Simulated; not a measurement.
# Ba2S6Ta2, r2SCAN: a self-consistent calculation at fixed positions

Program: an electronic-structure code (development build), plane waves with its own PAW datasets. The cell is a slab in vacuum. It was generated, and needn't be a real material.

## Input

Lengths are in Å, energies in eV and positions fractional. Keys for the starting density, mixing and convergence are left out.

```yaml
crystal:
  lattice:
    - [6.712041, 0.0, 0.0]
    - [0.103054, -5.640839, 0.0]
    - [0.0, 0.0, 16.986523]
  atoms:
    - { symbol: Ba, position: [0.226876, 0.742613, 0.056128] }
    - { symbol: Ba, position: [0.247802, 0.233419, 0.273035] }
    - { symbol: S, position: [0.734806, 0.224334, 0.285402] }
    - { symbol: S, position: [0.502388, 0.714628, 0.226963] }
    - { symbol: S, position: [0.483471, 0.249152, 0.115697] }
    - { symbol: S, position: [0.732968, 0.770292, 0.056263] }
    - { symbol: S, position: [0.013782, 0.230328, 0.115607] }
    - { symbol: S, position: [0.997214, 0.741795, 0.220297] }
    - { symbol: Ta, position: [0.725406, 0.974603, 0.172768] }
    - { symbol: Ta, position: [0.761535, 0.460494, 0.172023] }
kpoints:
  mp_grid: { grid: [3, 3, 1], shift: [0.0, 0.5, 0.0] }
magnetization:
  spin_polarized: false
scf:
  occupations: { method: fermi_dirac, width: 0.0128 }
  lower_state_search: "off"
hamiltonian:
  pseudopotentials: { kind: paw }
  xc: r2scan
basis:
  ecutwfc: 500
```

## Result

- Free energy: -37267.1004 eV per cell, -3726.7100 eV per atom (its zero depends on the PAW datasets)
- Energy extrapolated to zero smearing: -37267.0999 eV per cell
- Valence electrons: 82
- k-points at the start of the run: 5
- Spin: not polarised

Electrons near each atom are the smooth valence density's integral over a sphere (radii in Å: Ba 1.40, S 1.32, Ta 1.40). The spheres may overlap, only waves up to 11 Å⁻¹ are summed, and the values aren't ionic charges.

| Atom | Electrons |
|---|---|
| Ba 1 | 7.30 |
| Ba 2 | 7.32 |
| S 3 | 5.57 |
| S 4 | 5.60 |
| S 5 | 5.53 |
| S 6 | 5.51 |
| S 7 | 5.53 |
| S 8 | 5.58 |
| Ta 9 | 11.65 |
| Ta 10 | 11.55 |

Long-wave Fourier components of the smooth valence density, as its integral over the cell times exp(-iG·r), in electrons:

| h k l | d, Å | Re | Im |
|---|---|---|---|
| 0 0 1 | 16.986 | 34.4 | -62.4 |
| 0 0 2 | 8.493 | -24.8 | -38.4 |
| 1 0 0 | 6.711 | -0.78 | 16.7 |
| 1 0 1 | 6.242 | 15.7 | 8.26 |
| 1 0 -1 | 6.242 | -15.0 | 6.26 |
| 0 0 3 | 5.662 | -19.1 | 2.57 |
| 0 1 0 | 5.641 | 1.28 | -0.95 |
| 0 1 1 | 5.353 | -4.61 | 5.74 |
| 0 1 -1 | 5.353 | 5.28 | 7.39 |
| 1 0 2 | 5.266 | 15.2 | -10.7 |
| 1 0 -2 | 5.266 | -12.7 | -10.3 |
| 0 1 2 | 4.699 | 3.71 | 8.72 |
| 0 1 -2 | 4.699 | -3.64 | 8.72 |
| 1 1 0 | 4.357 | -1.17 | 1.32 |

This state isn't known to be the ground state.
